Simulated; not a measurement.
# LiCs2F6P, revPBE: a self-consistent calculation at fixed positions

Program: an electronic-structure code (development build), plane waves with its own PAW datasets. The cell is a known structure type with other elements put in, at an estimated volume. It was generated, and needn't be a real material.

## Input

Lengths are in Å, energies in eV and positions fractional. Keys for the starting density, mixing and convergence are left out.

```yaml
crystal:
  lattice:
    - [3.170586, 5.491613, 0.0]
    - [-3.170586, 5.491613, 0.0]
    - [0.0, 0.0, 5.161018]
  atoms:
    - { symbol: Li, position: [0.0, 0.0, 0.5] }
    - { symbol: Cs, position: [0.3333, 0.3333, 0.2699] }
    - { symbol: Cs, position: [0.6666, 0.6667, 0.7301] }
    - { symbol: F, position: [0.1388, 0.1392, 0.7618] }
    - { symbol: F, position: [0.722, 0.1388, 0.7618] }
    - { symbol: F, position: [0.1392, 0.722, 0.7618] }
    - { symbol: F, position: [0.278, 0.8608, 0.2382] }
    - { symbol: F, position: [0.8608, 0.8612, 0.2382] }
    - { symbol: F, position: [0.8612, 0.278, 0.2382] }
    - { symbol: P, position: [0.0, 0.0, 0.0] }
kpoints:
  mp_grid: { grid: [4, 4, 4], shift: [0.0, 0.0, 0.0] }
magnetization:
  spin_polarized: false
scf:
  occupations: { method: fermi_dirac, width: 0.0173 }
  lower_state_search: "off"
hamiltonian:
  pseudopotentials: { kind: paw }
  xc: revpbe
basis:
  ecutwfc: 420
```

## Result

- Free energy: -17185.3415 eV per cell, -1718.5341 eV per atom (its zero depends on the PAW datasets)
- Energy extrapolated to zero smearing: -17185.3415 eV per cell
- Valence electrons: 68
- k-points at the start of the run: 24
- Spin: not polarised

Electrons near each atom are the smooth valence density's integral over a sphere (radii in Å: Li 1.40, Cs 1.40, F 0.96, P 1.39). The spheres may overlap, only waves up to 11 Å⁻¹ are summed, and the values aren't ionic charges.

| Atom | Electrons |
|---|---|
| Li 1 | 3.50 |
| Cs 2 | 6.71 |
| Cs 3 | 6.71 |
| F 4 | 6.71 |
| F 5 | 6.71 |
| F 6 | 6.71 |
| F 7 | 6.71 |
| F 8 | 6.71 |
| F 9 | 6.71 |
| P 10 | 4.97 |

Long-wave Fourier components of the smooth valence density, as its integral over the cell times exp(-iG·r), in electrons:

| h k l | d, Å | Re | Im |
|---|---|---|---|
| 0 1 0 | 5.492 | 14.2 | 0.00 |
| 1 1 0 | 5.492 | 14.2 | 0.00 |
| 1 0 0 | 5.492 | 14.2 | 0.00 |
| 0 0 1 | 5.161 | 2.29 | 0.00 |
| 0 1 1 | 3.761 | 0.91 | 0.00 |
| 0 1 -1 | 3.761 | 2.57 | 0.00 |
| 1 0 1 | 3.761 | 0.91 | 0.00 |
| 1 0 -1 | 3.761 | 2.57 | 0.00 |
| 1 1 1 | 3.761 | 2.57 | 0.00 |
| 1 1 -1 | 3.761 | 0.91 | 0.00 |
| 1 2 0 | 3.171 | 1.97 | 0.06 |
| 1 -1 0 | 3.171 | 1.97 | 0.06 |
| 2 1 0 | 3.171 | 1.97 | -0.05 |
| 0 2 0 | 2.746 | -12.9 | 0.00 |

This state isn't known to be the ground state.
